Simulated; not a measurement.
# Au2YbSi2, a composed functional: a self-consistent calculation at fixed positions

Program: an electronic-structure code (development build), plane waves with its own PAW datasets. The cell is strained, with displaced atoms. It was generated, and needn't be a real material.

## Input

Lengths are in Å, energies in eV and positions fractional. Keys for the starting density, mixing and convergence are left out.

```yaml
crystal:
  lattice:
    - [0.053693, 4.188263, 0.066132]
    - [4.383181, 0.053693, -0.067381]
    - [2.297418, 2.043461, -5.148486]
  atoms:
    - { symbol: Au, position: [0.731939, 0.237215, 0.517747] }
    - { symbol: Au, position: [0.269516, 0.751632, 0.489512] }
    - { symbol: Yb, position: [0.001405, 0.963731, 0.014546] }
    - { symbol: Si, position: [0.427393, 0.325186, 0.247343] }
    - { symbol: Si, position: [0.663027, 0.64185, 0.724291] }
kpoints:
  mp_grid: { grid: [5, 5, 4], shift: [0.0, 0.5, 0.0] }
magnetization:
  spin_polarized: false
scf:
  occupations: { method: fermi_dirac, width: 0.0782 }
  lower_state_search: "off"
hamiltonian:
  pseudopotentials: { kind: paw }
  xc: { exchange: pbe, correlation: none }
basis:
  ecutwfc: 420
```

## Result

- Free energy: -40957.5525 eV per cell, -8191.5105 eV per atom (its zero depends on the PAW datasets)
- Energy extrapolated to zero smearing: -40957.5148 eV per cell
- Valence electrons: 70
- k-points at the start of the run: 51
- Spin: not polarised

Electrons near each atom are the smooth valence density's integral over a sphere (radii in Å: Au 1.40, Yb 1.40, Si 1.40). The spheres may overlap, only waves up to 11 Å⁻¹ are summed, and the values aren't ionic charges.

| Atom | Electrons |
|---|---|
| Au 1 | 18.20 |
| Au 2 | 18.20 |
| Yb 3 | 21.99 |
| Si 4 | 3.69 |
| Si 5 | 3.73 |

Long-wave Fourier components of the smooth valence density, as its integral over the cell times exp(-iG·r), in electrons:

| h k l | d, Å | Re | Im |
|---|---|---|---|
| 0 0 1 | 5.144 | -11.5 | -1.20 |
| 0 1 1 | 4.077 | 16.9 | 1.99 |
| 0 1 0 | 3.986 | 17.5 | 4.09 |
| 1 0 0 | 3.920 | 12.7 | 0.65 |
| 1 0 1 | 3.835 | 17.0 | -1.43 |
| 1 1 1 | 3.066 | -5.03 | 1.71 |
| 1 -1 0 | 2.988 | -5.47 | -3.75 |
| 0 1 2 | 2.742 | 13.7 | 1.01 |
| 1 0 -1 | 2.695 | 20.6 | 0.97 |
| 0 1 -1 | 2.660 | 12.9 | 4.63 |
| 1 1 0 | 2.635 | 34.8 | 3.95 |
| 1 -1 -1 | 2.634 | 35.5 | -2.62 |
| 1 1 2 | 2.632 | 35.7 | 0.25 |
| 1 0 2 | 2.613 | 17.0 | -3.03 |

This state isn't known to be the ground state.
